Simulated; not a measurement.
# N2Nb2Cr2, r2SCAN +U: a self-consistent calculation at fixed positions

Program: an electronic-structure code (development build), plane waves with its own PAW datasets. The cell matches entry 1528599 of the Crystallography Open Database, at 0.999 times its volume per atom.

## Input

Lengths are in Å, energies in eV and positions fractional. Keys for the starting density, mixing and convergence are left out.

```yaml
crystal:
  lattice:
    - [3.0361571, 0.0, 0.0]
    - [0.0, 3.0361571, 0.0]
    - [0.0, 0.0, 7.38894868]
  atoms:
    - { symbol: "N", position: [0.0, 0.5, 0.35] }
    - { symbol: "N", position: [0.5, 0.0, 0.65] }
    - { symbol: Nb, position: [0.0, 0.5, 0.669] }
    - { symbol: Nb, position: [0.5, 0.0, 0.331] }
    - { symbol: Cr, position: [0.0, 0.5, 0.088] }
    - { symbol: Cr, position: [0.5, 0.0, 0.912] }
kpoints:
  mp_grid: { grid: [6, 6, 3], shift: [0.0, 0.0, 0.0] }
magnetization:
  spin_polarized: false
scf:
  occupations: { method: fermi_dirac }
  lower_state_search: "off"
hamiltonian:
  pseudopotentials: { kind: paw }
  xc: r2scan
  hubbard:
    projectors: all-electron-ortho-atomic
    sites: [{ species: Cr, l: d, u_eff: 6.3 }]
basis:
  ecutwfc: 500
```

## Result

- Free energy: -16653.1256 eV per cell, -2775.5209 eV per atom (its zero depends on the PAW datasets)
- Energy extrapolated to zero smearing: -16653.0804 eV per cell
- Valence electrons: 64
- k-points at the start of the run: 20
- Spin: not polarised

Electrons near each atom are the smooth valence density's integral over a sphere (radii in Å: N 1.02, Nb 1.40, Cr 1.40). The spheres may overlap, only waves up to 11 Å⁻¹ are summed, and the values aren't ionic charges.

| Atom | Electrons |
|---|---|
| N 1 | 5.19 |
| N 2 | 5.19 |
| Nb 3 | 11.69 |
| Nb 4 | 11.69 |
| Cr 5 | 13.98 |
| Cr 6 | 13.98 |

Eigenvalues of the Hubbard occupation matrices (for one spin):

- Cr 5 3d: 0.11 0.21 0.70 0.70 0.82
- Cr 6 3d: 0.11 0.21 0.70 0.70 0.82

Long-wave Fourier components of the smooth valence density, as its integral over the cell times exp(-iG·r), in electrons:

| h k l | d, Å | Re | Im |
|---|---|---|---|
| 0 0 1 | 7.389 | 5.51 | 0.00 |
| 0 0 2 | 3.695 | -1.55 | 0.00 |
| 0 1 1 | 2.808 | 0.00 | 3.69 |
| 0 1 -1 | 2.808 | 0.00 | -3.69 |
| 1 0 1 | 2.808 | 0.00 | -3.69 |
| 1 0 -1 | 2.808 | 0.00 | 3.69 |
| 0 0 3 | 2.463 | 14.3 | 0.00 |
| 0 1 2 | 2.346 | 0.00 | 17.0 |
| 0 1 -2 | 2.346 | 0.00 | -17.0 |
| 1 0 2 | 2.346 | 0.00 | -17.0 |
| 1 0 -2 | 2.346 | 0.00 | 17.0 |
| 1 1 0 | 2.147 | -27.4 | 0.00 |
| 1 -1 0 | 2.147 | -27.4 | 0.00 |
| 1 1 1 | 2.062 | -5.16 | 0.00 |

A later search on this cell and these settings reached a state 7.2 meV per atom lower, so the state above isn't the ground state.
